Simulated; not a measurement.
# Ni3HfV2Zr2Si2, BLYP: a self-consistent calculation at fixed positions

Program: an electronic-structure code (development build), plane waves with its own PAW datasets. The cell is a stack of two films. It was generated, and needn't be a real material.

## Input

Lengths are in Å, energies in eV and positions fractional. Keys for the starting density, mixing and convergence are left out.

```yaml
crystal:
  lattice:
    - [3.853358, -0.018498, 0.005479]
    - [-0.018498, 3.654271, -0.081952]
    - [0.017422, -0.260587, 12.159188]
  atoms:
    - { symbol: Ni, position: [0.285142, 0.364322, 0.073245] }
    - { symbol: Ni, position: [0.800153, 0.344936, 0.247397] }
    - { symbol: Ni, position: [0.26335, 0.87003, 0.255652] }
    - { symbol: Hf, position: [0.777219, 0.972044, 0.068929] }
    - { symbol: V, position: [0.115521, 0.026461, 0.436081] }
    - { symbol: V, position: [0.60793, 0.510838, 0.438268] }
    - { symbol: Zr, position: [0.647017, 0.998, 0.819914] }
    - { symbol: Zr, position: [0.0632, 0.563367, 0.66604] }
    - { symbol: Si, position: [0.521071, 0.001022, 0.61115] }
    - { symbol: Si, position: [0.05627, 0.532589, 0.891837] }
kpoints:
  mp_grid: { grid: [5, 5, 2], shift: [0.0, 0.5, 0.5] }
magnetization:
  spin_polarized: false
scf:
  occupations: { method: fermi_dirac }
  lower_state_search: "off"
hamiltonian:
  pseudopotentials: { kind: paw }
  xc: blyp
basis:
  ecutwfc: 420
```

## Result

- Free energy: -48800.3953 eV per cell, -4880.0395 eV per atom (its zero depends on the PAW datasets)
- Energy extrapolated to zero smearing: -48800.2481 eV per cell
- Valence electrons: 138
- k-points at the start of the run: 25
- Spin: not polarised

Electrons near each atom are the smooth valence density's integral over a sphere (radii in Å: Ni 1.38, Hf 1.40, V 1.40, Zr 1.40, Si 1.40). The spheres may overlap, only waves up to 11 Å⁻¹ are summed, and the values aren't ionic charges.

| Atom | Electrons |
|---|---|
| Ni 1 | 17.83 |
| Ni 2 | 17.56 |
| Ni 3 | 17.51 |
| Hf 4 | 24.09 |
| V 5 | 12.15 |
| V 6 | 12.08 |
| Zr 7 | 10.26 |
| Zr 8 | 10.19 |
| Si 9 | 3.68 |
| Si 10 | 3.59 |

Long-wave Fourier components of the smooth valence density, as its integral over the cell times exp(-iG·r), in electrons:

| h k l | d, Å | Re | Im |
|---|---|---|---|
| 0 0 1 | 12.150 | 14.3 | -38.5 |
| 0 0 2 | 6.075 | -2.15 | -15.0 |
| 0 0 3 | 4.050 | 2.02 | -21.0 |
| 1 0 0 | 3.853 | 5.61 | 6.62 |
| 1 0 1 | 3.676 | -3.91 | 7.31 |
| 1 0 -1 | 3.670 | -0.15 | 10.3 |
| 0 1 0 | 3.651 | 11.8 | -6.89 |
| 0 1 -1 | 3.540 | 19.9 | -3.01 |
| 0 1 1 | 3.456 | 3.78 | -12.3 |
| 1 0 2 | 3.258 | -4.86 | -4.11 |
| 1 0 -2 | 3.250 | -2.71 | 7.28 |
| 0 1 -2 | 3.192 | 7.43 | -6.99 |
| 0 1 2 | 3.071 | -2.07 | -2.44 |
| 0 0 4 | 3.038 | 14.4 | -15.4 |

This state isn't known to be the ground state.
